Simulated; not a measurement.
# GeCa2Cl6, r2SCAN: a self-consistent calculation at fixed positions

Program: an electronic-structure code (development build), plane waves with its own PAW datasets. The cell is a known structure type with other elements put in, at an estimated volume, with no exact symmetry. It was generated, and needn't be a real material.

## Input

Lengths are in Å, energies in eV and positions fractional. Keys for the starting density, mixing and convergence are left out.

```yaml
crystal:
  lattice:
    - [-0.02970533, 4.74929318, 4.7388686]
    - [4.75945518, -0.03926371, 4.74842698]
    - [4.75275999, 4.75215838, -0.03256952]
  atoms:
    - { symbol: Ge, position: [0.002077, 0.991014, 0.006265] }
    - { symbol: Ca, position: [0.258999, 0.229796, 0.256653] }
    - { symbol: Ca, position: [0.722776, 0.757661, 0.760069] }
    - { symbol: Cl, position: [0.768056, 0.220565, 0.25859] }
    - { symbol: Cl, position: [0.223843, 0.752117, 0.265406] }
    - { symbol: Cl, position: [0.297427, 0.756603, 0.694666] }
    - { symbol: Cl, position: [0.727941, 0.26773, 0.760358] }
    - { symbol: Cl, position: [0.268328, 0.235006, 0.740846] }
    - { symbol: Cl, position: [0.778121, 0.724376, 0.206894] }
kpoints:
  mp_grid: { grid: [3, 3, 3], shift: [0.5, 0.5, 0.5] }
magnetization:
  spin_polarized: false
scf:
  occupations: { method: fermi_dirac }
  lower_state_search: "off"
hamiltonian:
  pseudopotentials: { kind: paw }
  xc: r2scan
total_charge: -2
basis:
  ecutwfc: 500
```

## Result

- Free energy: -14444.5973 eV per cell, -1604.9553 eV per atom (its zero depends on the PAW datasets)
- Energy extrapolated to zero smearing: -14444.4976 eV per cell
- Valence electrons: 78
- k-points at the start of the run: 14
- Spin: not polarised

Electrons near each atom are the smooth valence density's integral over a sphere (radii in Å: Ge 1.40, Ca 1.40, Cl 1.28). The spheres may overlap, only waves up to 11 Å⁻¹ are summed, and the values aren't ionic charges.

| Atom | Electrons |
|---|---|
| Ge 1 | 13.22 |
| Ca 2 | 8.39 |
| Ca 3 | 8.41 |
| Cl 4 | 6.35 |
| Cl 5 | 6.35 |
| Cl 6 | 6.31 |
| Cl 7 | 6.32 |
| Cl 8 | 6.33 |
| Cl 9 | 6.34 |

Long-wave Fourier components of the smooth valence density, as its integral over the cell times exp(-iG·r), in electrons:

| h k l | d, Å | Re | Im |
|---|---|---|---|
| 0 1 0 | 5.526 | 13.9 | 0.83 |
| 0 0 1 | 5.516 | 11.1 | -0.49 |
| 1 0 0 | 5.511 | 9.77 | -0.12 |
| 1 1 1 | 5.465 | 11.7 | -0.03 |
| 0 1 1 | 4.771 | 7.31 | -0.37 |
| 1 0 1 | 4.770 | 7.56 | -1.85 |
| 1 1 0 | 4.760 | 7.30 | -1.22 |
| 1 -1 0 | 3.386 | 14.1 | -2.23 |
| 0 1 -1 | 3.384 | 13.7 | 1.62 |
| 1 0 -1 | 3.378 | 15.1 | 8.70 |
| 1 2 1 | 3.361 | 14.5 | -1.66 |
| 1 1 2 | 3.360 | 13.9 | 1.35 |
| 2 1 1 | 3.354 | 14.0 | -1.71 |
| 1 -1 1 | 2.888 | 9.40 | -1.13 |

This state isn't known to be the ground state.
